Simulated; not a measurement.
# Pb2O7N2F2, a composed functional: a self-consistent calculation at fixed positions

Program: an electronic-structure code (development build), plane waves with its own PAW datasets. The cell matches entry 7120415 of the Crystallography Open Database, at 0.991 times its volume per atom.

## Input

Lengths are in Å, energies in eV and positions fractional. Keys for the starting density, mixing and convergence are left out.

```yaml
crystal:
  lattice:
    - [-5.15227962, 0.0, 0.0]
    - [0.0, -7.50202776, 2.44539887]
    - [0.0, 7.50202776, 2.44539887]
  atoms:
    - { symbol: Pb, position: [0.0, 0.11948, 0.87752] }
    - { symbol: Pb, position: [0.0, 0.87752, 0.11948] }
    - { symbol: O, position: [0.5, 0.2883, 0.0537] }
    - { symbol: O, position: [0.5, 0.0537, 0.2883] }
    - { symbol: O, position: [0.2881, 0.6774, 0.3026] }
    - { symbol: O, position: [0.7119, 0.3026, 0.6774] }
    - { symbol: O, position: [0.7119, 0.6774, 0.3026] }
    - { symbol: O, position: [0.2881, 0.3026, 0.6774] }
    - { symbol: "N", position: [0.5, 0.5503, 0.2257] }
    - { symbol: "N", position: [0.5, 0.2257, 0.5503] }
    - { symbol: F, position: [0.746, 0.768, 0.768] }
    - { symbol: F, position: [0.254, 0.768, 0.768] }
    - { symbol: O, position: [0.0, 0.282, 0.282] }
kpoints:
  mp_grid: { grid: [4, 4, 4], shift: [0.0, 0.5, 0.5] }
magnetization:
  spin_polarized: false
scf:
  occupations: { method: gaussian, width: 0.0101 }
  lower_state_search: "off"
hamiltonian:
  pseudopotentials: { kind: paw }
  xc: { exchange: r2scan, correlation: pbe }
basis:
  ecutwfc: 500
```

## Result

- Free energy: -30191.1583 eV per cell, -2322.3968 eV per atom (its zero depends on the PAW datasets)
- Energy extrapolated to zero smearing: -30191.1577 eV per cell
- Valence electrons: 94
- k-points at the start of the run: 18
- Spin: not polarised

Electrons near each atom are the smooth valence density's integral over a sphere (radii in Å: Pb 1.40, O 0.95, N 1.02, F 0.96). The spheres may overlap, only waves up to 11 Å⁻¹ are summed, and the values aren't ionic charges.

| Atom | Electrons |
|---|---|
| Pb 1 | 11.69 |
| Pb 2 | 11.69 |
| O 3 | 5.96 |
| O 4 | 5.96 |
| O 5 | 5.97 |
| O 6 | 5.97 |
| O 7 | 5.97 |
| O 8 | 5.97 |
| N 9 | 6.67 |
| N 10 | 6.67 |
| F 11 | 6.60 |
| F 12 | 6.60 |
| O 13 | 5.38 |

Long-wave Fourier components of the smooth valence density, as its integral over the cell times exp(-iG·r), in electrons:

| h k l | d, Å | Re | Im |
|---|---|---|---|
| 0 1 -1 | 7.502 | 1.54 | 0.00 |
| 1 0 0 | 5.152 | 2.56 | 0.00 |
| 0 0 1 | 4.650 | 7.69 | -2.37 |
| 0 1 0 | 4.650 | 7.69 | -2.37 |
| 1 1 -1 | 4.247 | 11.5 | 0.00 |
| 1 -1 1 | 4.247 | 11.5 | 0.00 |
| 0 2 -2 | 3.751 | -14.4 | 0.00 |
| 0 1 -2 | 3.497 | 9.14 | -17.2 |
| 0 2 -1 | 3.497 | 9.14 | 17.2 |
| 1 0 1 | 3.452 | 12.1 | 3.63 |
| 1 0 -1 | 3.452 | 12.1 | -3.63 |
| 1 1 0 | 3.452 | 12.1 | 3.63 |
| 1 -1 0 | 3.452 | 12.1 | -3.63 |
| 1 2 -2 | 3.033 | 1.21 | 0.00 |

This state isn't known to be the ground state.
